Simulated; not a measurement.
# Cl6K2Ti, PBE: a self-consistent calculation at fixed positions

Program: an electronic-structure code (development build), plane waves with its own PAW datasets. The cell is strained, with displaced atoms. It was generated, and needn't be a real material.

## Input

Lengths are in Å, energies in eV and positions fractional. Keys for the starting density, mixing and convergence are left out.

```yaml
crystal:
  lattice:
    - [-0.064205, 4.991082, 4.973]
    - [5.178134, -0.12002, 5.028815]
    - [5.037153, 4.905916, 0.020961]
  atoms:
    - { symbol: Cl, position: [0.761864, 0.236363, 0.24838] }
    - { symbol: Cl, position: [0.243153, 0.750157, 0.249315] }
    - { symbol: Cl, position: [0.238152, 0.761049, 0.763324] }
    - { symbol: Cl, position: [0.764238, 0.240314, 0.761634] }
    - { symbol: Cl, position: [0.245212, 0.241866, 0.763872] }
    - { symbol: Cl, position: [0.755043, 0.761768, 0.241731] }
    - { symbol: K, position: [0.249734, 0.250807, 0.247314] }
    - { symbol: K, position: [0.756884, 0.742329, 0.750841] }
    - { symbol: Ti, position: [0.999949, 0.004016, 0.99735] }
kpoints:
  mp_grid: { grid: [3, 3, 3], shift: [0.0, 0.0, 0.5] }
magnetization:
  spin_polarized: false
scf:
  occupations: { method: fermi_dirac }
  lower_state_search: "off"
hamiltonian:
  pseudopotentials: { kind: paw }
  xc: pbe
basis:
  ecutwfc: 420
```

## Result

- Free energy: -12068.1721 eV per cell, -1340.9080 eV per atom (its zero depends on the PAW datasets)
- Energy extrapolated to zero smearing: -12068.1719 eV per cell
- Valence electrons: 72
- k-points at the start of the run: 14
- Spin: not polarised

Electrons near each atom are the smooth valence density's integral over a sphere (radii in Å: Cl 1.28, K 1.40, Ti 1.40). The spheres may overlap, only waves up to 11 Å⁻¹ are summed, and the values aren't ionic charges.

| Atom | Electrons |
|---|---|
| Cl 1 | 6.18 |
| Cl 2 | 6.18 |
| Cl 3 | 6.19 |
| Cl 4 | 6.20 |
| Cl 5 | 6.19 |
| Cl 6 | 6.19 |
| K 7 | 7.77 |
| K 8 | 7.77 |
| Ti 9 | 10.74 |

Long-wave Fourier components of the smooth valence density, as its integral over the cell times exp(-iG·r), in electrons:

| h k l | d, Å | Re | Im |
|---|---|---|---|
| 0 1 0 | 5.946 | 11.7 | -0.21 |
| 1 0 0 | 5.859 | 12.4 | -0.04 |
| 1 1 1 | 5.762 | 11.6 | -0.17 |
| 0 0 1 | 5.731 | 11.9 | 0.06 |
| 0 1 1 | 5.136 | 6.89 | -0.52 |
| 1 0 1 | 5.005 | 6.79 | 0.40 |
| 1 1 0 | 4.990 | 6.75 | 0.05 |
| 1 -1 0 | 3.659 | 11.0 | 0.35 |
| 1 2 1 | 3.606 | 10.9 | 0.62 |
| 1 0 -1 | 3.553 | 10.9 | -0.81 |
| 0 1 -1 | 3.545 | 10.9 | -0.39 |
| 2 1 1 | 3.522 | 10.9 | 0.23 |
| 1 1 2 | 3.514 | 10.9 | 0.90 |
| 0 2 1 | 3.132 | 6.83 | -0.21 |

This state isn't known to be the ground state.
